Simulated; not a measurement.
# Eu2MgC6, PBE: a self-consistent calculation at fixed positions

Program: an electronic-structure code (development build), plane waves with its own PAW datasets. The cell is a known structure type with other elements put in, at an estimated volume. It was generated, and needn't be a real material.

## Input

Lengths are in Å, energies in eV and positions fractional. Keys for the starting density, mixing and convergence are left out.

```yaml
crystal:
  lattice:
    - [5.516192, 0.0, 0.0]
    - [-2.758096, 4.777166, 0.0]
    - [0.0, 0.0, 4.107802]
  atoms:
    - { symbol: Eu, position: [0.3333, 0.6667, 0.2641] }
    - { symbol: Eu, position: [0.6667, 0.3333, 0.7359] }
    - { symbol: Mg, position: [0.0, 0.0, 0.0] }
    - { symbol: C, position: [0.8221, 0.1779, 0.243] }
    - { symbol: C, position: [0.8221, 0.6442, 0.243] }
    - { symbol: C, position: [0.3558, 0.1779, 0.243] }
    - { symbol: C, position: [0.1779, 0.8221, 0.757] }
    - { symbol: C, position: [0.6442, 0.8221, 0.757] }
    - { symbol: C, position: [0.1779, 0.3558, 0.757] }
kpoints:
  mp_grid: { grid: [4, 4, 5], shift: [0.0, 0.0, 0.5] }
magnetization:
  spin_polarized: false
scf:
  occupations: { method: methfessel_paxton, width: 0.1344 }
  lower_state_search: "off"
hamiltonian:
  pseudopotentials: { kind: paw }
  xc: pbe
basis:
  ecutwfc: 420
```

## Result

- Free energy: -20931.6103 eV per cell, -2325.7345 eV per atom (its zero depends on the PAW datasets)
- Energy extrapolated to zero smearing: -20931.6011 eV per cell
- Valence electrons: 68
- k-points at the start of the run: 27
- Spin: not polarised

Electrons near each atom are the smooth valence density's integral over a sphere (radii in Å: Eu 1.40, Mg 1.40, C 1.06). The spheres may overlap, only waves up to 11 Å⁻¹ are summed, and the values aren't ionic charges.

| Atom | Electrons |
|---|---|
| Eu 1 | 14.90 |
| Eu 2 | 14.90 |
| Mg 3 | 10.77 |
| C 4 | 3.36 |
| C 5 | 3.36 |
| C 6 | 3.36 |
| C 7 | 3.36 |
| C 8 | 3.36 |
| C 9 | 3.36 |

Long-wave Fourier components of the smooth valence density, as its integral over the cell times exp(-iG·r), in electrons:

| h k l | d, Å | Re | Im |
|---|---|---|---|
| 0 1 0 | 4.777 | -2.92 | 0.00 |
| 1 0 0 | 4.777 | -2.92 | 0.00 |
| 1 -1 0 | 4.777 | -2.93 | 0.00 |
| 0 0 1 | 4.108 | 6.71 | 0.00 |
| 0 1 1 | 3.115 | 20.6 | 0.00 |
| 0 1 -1 | 3.115 | -4.05 | 0.00 |
| 1 0 1 | 3.115 | -4.05 | 0.00 |
| 1 0 -1 | 3.115 | 20.6 | 0.00 |
| 1 -1 1 | 3.115 | 20.6 | 0.00 |
| 1 -1 -1 | 3.115 | -4.04 | 0.00 |
| 1 1 0 | 2.758 | 20.6 | 0.00 |
| 1 -2 0 | 2.758 | 20.6 | 0.00 |
| 2 -1 0 | 2.758 | 20.6 | 0.00 |
| 0 2 0 | 2.389 | -5.96 | 0.00 |

This state isn't known to be the ground state.
